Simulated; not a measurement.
# Ba2Ag2Bi2, HSE06: a self-consistent calculation at fixed positions

Program: an electronic-structure code (development build), plane waves with its own PAW datasets. The cell is strained, with displaced atoms. It was generated, and needn't be a real material.

## Input

Lengths are in Å, energies in eV and positions fractional. Keys for the starting density, mixing and convergence are left out.

```yaml
crystal:
  lattice:
    - [4.872645, -0.185086, -0.03201]
    - [-2.596612, 4.141402, 0.014942]
    - [-0.0591, -0.002265, 8.806731]
  atoms:
    - { symbol: Ba, position: [0.987262, 0.013421, 0.002219] }
    - { symbol: Ba, position: [0.051426, 0.032549, 0.492106] }
    - { symbol: Ag, position: [0.349348, 0.673835, 0.261153] }
    - { symbol: Ag, position: [0.698607, 0.331024, 0.729759] }
    - { symbol: Bi, position: [0.31772, 0.683663, 0.738571] }
    - { symbol: Bi, position: [0.642691, 0.332262, 0.248623] }
kpoints:
  mp_grid: { grid: [3, 3, 1], shift: [0, 0, 0] }
magnetization:
  spin_polarized: false
scf:
  occupations: { method: cold, width: 0.1635 }
hamiltonian:
  pseudopotentials: { kind: paw }
  xc: hse06
basis:
  ecutwfc: 420
```

## Result

The hybrid ran on the mesh above. Its free energy and density were then corrected to a 5×5×2 mesh, by adding the change that a PBE run showed between the two meshes.

- Free energy: -51900.2926 eV per cell, -8650.0488 eV per atom (its zero depends on the PAW datasets)
- Valence electrons: 88
- k-points at the start of the run: 5
- Spin: not polarised

Electrons near each atom are the smooth valence density's integral over a sphere (radii in Å: Ba 1.40, Ag 1.40, Bi 1.40). The spheres may overlap, only waves up to 11 Å⁻¹ are summed, and the values aren't ionic charges.

| Atom | Electrons |
|---|---|
| Ba 1 | 7.37 |
| Ba 2 | 7.42 |
| Ag 3 | 18.19 |
| Ag 4 | 18.29 |
| Bi 5 | 13.17 |
| Bi 6 | 13.13 |

Long-wave Fourier components of the smooth valence density, as the integral over the cell of the density times exp(-iG·r), in electrons:

| h k l | d, Å | Re | Im |
|---|---|---|---|
| 0 0 1 | 8.806 | -4.44 | -0.66 |
| 0 0 2 | 4.403 | -40.7 | -3.09 |
| 1 -1 0 | 4.316 | -17.5 | 0.59 |
| 0 1 0 | 4.040 | -13.2 | -0.84 |
| 1 0 0 | 4.030 | -14.1 | -0.55 |
| 1 -1 -1 | 3.893 | -4.83 | 7.75 |
| 1 -1 1 | 3.858 | 9.09 | -5.23 |
| 1 0 -1 | 3.681 | 10.4 | -3.96 |
| 0 1 -1 | 3.674 | -6.18 | 0.30 |
| 0 1 1 | 3.670 | 9.48 | 0.79 |
| 1 0 1 | 3.648 | -7.26 | 7.22 |
| 1 -1 -2 | 3.099 | 33.0 | -2.93 |
| 1 -1 2 | 3.065 | 26.2 | 2.01 |
| 1 0 -2 | 2.990 | 22.3 | -1.99 |

This state isn't known to be the ground state.
